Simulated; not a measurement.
# CoS4Mo2, PBEsol: a self-consistent calculation at fixed positions

Program: an electronic-structure code (development build), plane waves with its own PAW datasets. The cell is strained, with displaced atoms. It was generated, and needn't be a real material.

## Input

Lengths are in Å, energies in eV and positions fractional. Keys for the starting density, mixing and convergence are left out.

```yaml
crystal:
  lattice:
    - [-0.039402, 3.411782, 0.03267]
    - [3.533552, -1.698852, 5.174621]
    - [3.074458, -0.085741, -5.450884]
  atoms:
    - { symbol: Co, position: [0.994884, 0.992757, 0.988527] }
    - { symbol: S, position: [0.360294, 0.732639, 0.048941] }
    - { symbol: S, position: [0.593707, 0.295274, 0.004444] }
    - { symbol: S, position: [0.045433, 0.173868, 0.427735] }
    - { symbol: S, position: [0.89051, 0.792019, 0.563208] }
    - { symbol: Mo, position: [0.315296, 0.511916, 0.31392] }
    - { symbol: Mo, position: [0.662589, 0.480861, 0.681571] }
kpoints:
  mp_grid: { grid: [6, 3, 3], shift: [0.5, 0.0, 0.0] }
magnetization:
  spin_polarized: false
scf:
  occupations: { method: fermi_dirac }
  lower_state_search: "off"
hamiltonian:
  pseudopotentials: { kind: paw }
  xc: pbesol
basis:
  ecutwfc: 420
```

## Result

- Free energy: -18430.3968 eV per cell, -2632.9138 eV per atom (its zero depends on the PAW datasets)
- Energy extrapolated to zero smearing: -18430.3168 eV per cell
- Valence electrons: 69
- k-points at the start of the run: 27
- Spin: not polarised

Electrons near each atom are the smooth valence density's integral over a sphere (radii in Å: Co 1.39, S 1.32, Mo 1.40). The spheres may overlap, only waves up to 11 Å⁻¹ are summed, and the values aren't ionic charges.

| Atom | Electrons |
|---|---|
| Co 1 | 16.54 |
| S 2 | 5.28 |
| S 3 | 5.45 |
| S 4 | 5.35 |
| S 5 | 5.54 |
| Mo 6 | 12.87 |
| Mo 7 | 12.58 |

Long-wave Fourier components of the smooth valence density, as its integral over the cell times exp(-iG·r), in electrons:

| h k l | d, Å | Re | Im |
|---|---|---|---|
| 0 1 0 | 5.611 | -5.98 | 0.70 |
| 0 0 1 | 5.600 | 6.63 | -0.83 |
| 0 1 -1 | 5.325 | 19.8 | -0.54 |
| 0 1 1 | 3.296 | 16.8 | 1.40 |
| 1 -1 0 | 3.273 | 20.9 | -0.17 |
| 1 0 0 | 3.253 | 6.04 | 0.26 |
| 0 2 -1 | 3.128 | 9.68 | 1.16 |
| 0 1 -2 | 3.123 | 19.5 | -2.08 |
| 1 0 -1 | 3.028 | 21.7 | -1.31 |
| 1 -1 1 | 2.960 | 18.9 | 0.94 |
| 0 2 0 | 2.805 | 18.6 | 1.74 |
| 0 0 2 | 2.800 | 9.63 | 0.19 |
| 1 -1 -1 | 2.708 | -8.28 | -2.73 |
| 0 2 -2 | 2.662 | -5.98 | -1.92 |

This state isn't known to be the ground state.
